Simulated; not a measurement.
# Cl2K4Be, PBE: a self-consistent calculation at fixed positions

Program: an electronic-structure code (development build), plane waves with its own PAW datasets. The cell is a known structure type with other elements put in, then strained and with its atoms displaced. It was generated, and needn't be a real material.

## Input

Lengths are in Å, energies in eV and positions fractional. Keys for the starting density, mixing and convergence are left out.

```yaml
crystal:
  lattice:
    - [5.911639, -0.101327, 0.02458]
    - [-3.043571, 5.056261, 0.060298]
    - [0.09535, -3.211406, 8.603821]
  atoms:
    - { symbol: Cl, position: [0.054377, 0.18534, 0.244489] }
    - { symbol: Cl, position: [0.929361, 0.836137, 0.771389] }
    - { symbol: K, position: [0.35769, 0.735288, 0.132724] }
    - { symbol: K, position: [0.617962, 0.257663, 0.884197] }
    - { symbol: K, position: [0.210102, 0.426637, 0.621628] }
    - { symbol: K, position: [0.759252, 0.585761, 0.388471] }
    - { symbol: Be, position: [0.000422, 0.989441, 0.985689] }
kpoints:
  mp_grid: { grid: [4, 4, 2], shift: [0.5, 0.0, 0.5] }
magnetization:
  spin_polarized: false
scf:
  occupations: { method: fermi_dirac }
  lower_state_search: "off"
hamiltonian:
  pseudopotentials: { kind: paw }
  xc: pbe
basis:
  ecutwfc: 420
```

## Result

- Free energy: -8405.2461 eV per cell, -1200.7494 eV per atom (its zero depends on the PAW datasets)
- Energy extrapolated to zero smearing: -8405.1754 eV per cell
- Valence electrons: 52
- k-points at the start of the run: 16
- Spin: not polarised

Electrons near each atom are the smooth valence density's integral over a sphere (radii in Å: Cl 1.28, K 1.40, Be 1.31). The spheres may overlap, only waves up to 11 Å⁻¹ are summed, and the values aren't ionic charges.

| Atom | Electrons |
|---|---|
| Cl 1 | 6.19 |
| Cl 2 | 6.30 |
| K 3 | 7.84 |
| K 4 | 7.84 |
| K 5 | 7.82 |
| K 6 | 7.81 |
| Be 7 | 1.97 |

Long-wave Fourier components of the smooth valence density, as its integral over the cell times exp(-iG·r), in electrons:

| h k l | d, Å | Re | Im |
|---|---|---|---|
| 0 0 1 | 8.649 | 2.33 | -0.18 |
| 1 -1 0 | 5.074 | 4.73 | 1.05 |
| 1 0 0 | 4.941 | 3.92 | -0.10 |
| 0 1 -1 | 4.885 | 5.40 | -0.95 |
| 1 -1 1 | 4.789 | -2.53 | -0.79 |
| 0 1 0 | 4.713 | -6.68 | 0.14 |
| 1 0 -1 | 4.640 | -3.89 | -0.88 |
| 0 0 2 | 4.325 | -7.13 | 1.07 |
| 1 -1 -1 | 4.056 | -12.3 | -1.67 |
| 1 0 1 | 4.010 | -7.64 | 0.12 |
| 0 1 -2 | 3.906 | -9.36 | -1.56 |
| 0 1 1 | 3.655 | 12.1 | 0.01 |
| 1 -1 2 | 3.649 | 14.7 | 0.28 |
| 1 0 -2 | 3.565 | 12.9 | 2.02 |

This state isn't known to be the ground state.
